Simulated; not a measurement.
# RhNO6Sr2, a composed functional: a self-consistent calculation at fixed positions

Program: an electronic-structure code (development build), plane waves with its own PAW datasets. The cell is a known structure type with other elements put in, then strained and with its atoms displaced. It was generated, and needn't be a real material.

## Input

Lengths are in Å, energies in eV and positions fractional. Keys for the starting density, mixing and convergence are left out.

```yaml
crystal:
  lattice:
    - [0.009432, 3.832925, 3.857269]
    - [3.892199, -0.014082, 3.880783]
    - [3.877456, 3.841696, 0.000661]
  atoms:
    - { symbol: Rh, position: [0.502675, 0.499815, 0.501363] }
    - { symbol: "N", position: [0.997433, 0.000348, 0.997084] }
    - { symbol: O, position: [0.727865, 0.278175, 0.26834] }
    - { symbol: O, position: [0.279333, 0.729489, 0.268826] }
    - { symbol: O, position: [0.264233, 0.726066, 0.730363] }
    - { symbol: O, position: [0.726548, 0.279027, 0.719198] }
    - { symbol: O, position: [0.267667, 0.284259, 0.72597] }
    - { symbol: O, position: [0.732806, 0.719053, 0.274338] }
    - { symbol: Sr, position: [0.251826, 0.245555, 0.254603] }
    - { symbol: Sr, position: [0.757605, 0.753789, 0.752529] }
kpoints:
  mp_grid: { grid: [3, 2, 2], shift: [0, 0, 0] }
magnetization:
  spin_polarized: false
scf:
  occupations: { method: fermi_dirac }
hamiltonian:
  pseudopotentials: { kind: paw }
  xc:
    exchange: hjs_pbesol
    correlation: pbesol
    exx: { coeff: 0.212, omega: 0.281 }
total_charge: -1
basis:
  ecutwfc: 420
```

## Result

The hybrid ran on the mesh above. Its free energy and density were then corrected to a 4×4×4 mesh, by adding the change that a PBEsol run showed between the two meshes.

- Free energy: -17099.3219 eV per cell, -1709.9322 eV per atom (its zero depends on the PAW datasets)
- Valence electrons: 79
- k-points at the start of the run: 8
- Spin: not polarised

Electrons near each atom are the smooth valence density's integral over a sphere (radii in Å: Rh 1.40, N 1.02, O 0.95, Sr 1.40). The spheres may overlap, only waves up to 11 Å⁻¹ are summed, and the values aren't ionic charges.

| Atom | Electrons |
|---|---|
| Rh 1 | 19.82 |
| N 2 | 4.06 |
| O 3 | 5.79 |
| O 4 | 5.79 |
| O 5 | 5.79 |
| O 6 | 5.85 |
| O 7 | 5.81 |
| O 8 | 5.81 |
| Sr 9 | 8.07 |
| Sr 10 | 8.07 |

Long-wave Fourier components of the smooth valence density, as its integral over the cell times exp(-iG·r), in electrons:

| h k l | d, Å | Re | Im |
|---|---|---|---|
| 0 1 0 | 4.482 | -14.5 | 0.08 |
| 1 1 1 | 4.460 | -15.0 | 0.44 |
| 0 0 1 | 4.460 | -13.8 | 0.10 |
| 1 0 0 | 4.446 | -13.1 | 0.26 |
| 0 1 1 | 3.880 | 14.6 | 0.30 |
| 1 1 0 | 3.869 | 14.8 | -0.04 |
| 1 0 1 | 3.844 | 14.9 | 0.53 |
| 1 2 1 | 2.748 | 13.2 | -0.67 |
| 0 1 -1 | 2.735 | 13.1 | 0.69 |
| 1 -1 0 | 2.733 | 12.9 | -0.68 |
| 1 0 -1 | 2.731 | 12.6 | -0.79 |
| 1 1 2 | 2.729 | 12.9 | -1.30 |
| 2 1 1 | 2.719 | 12.7 | -0.23 |
| 0 2 1 | 2.343 | -5.91 | 0.07 |

This state isn't known to be the ground state.
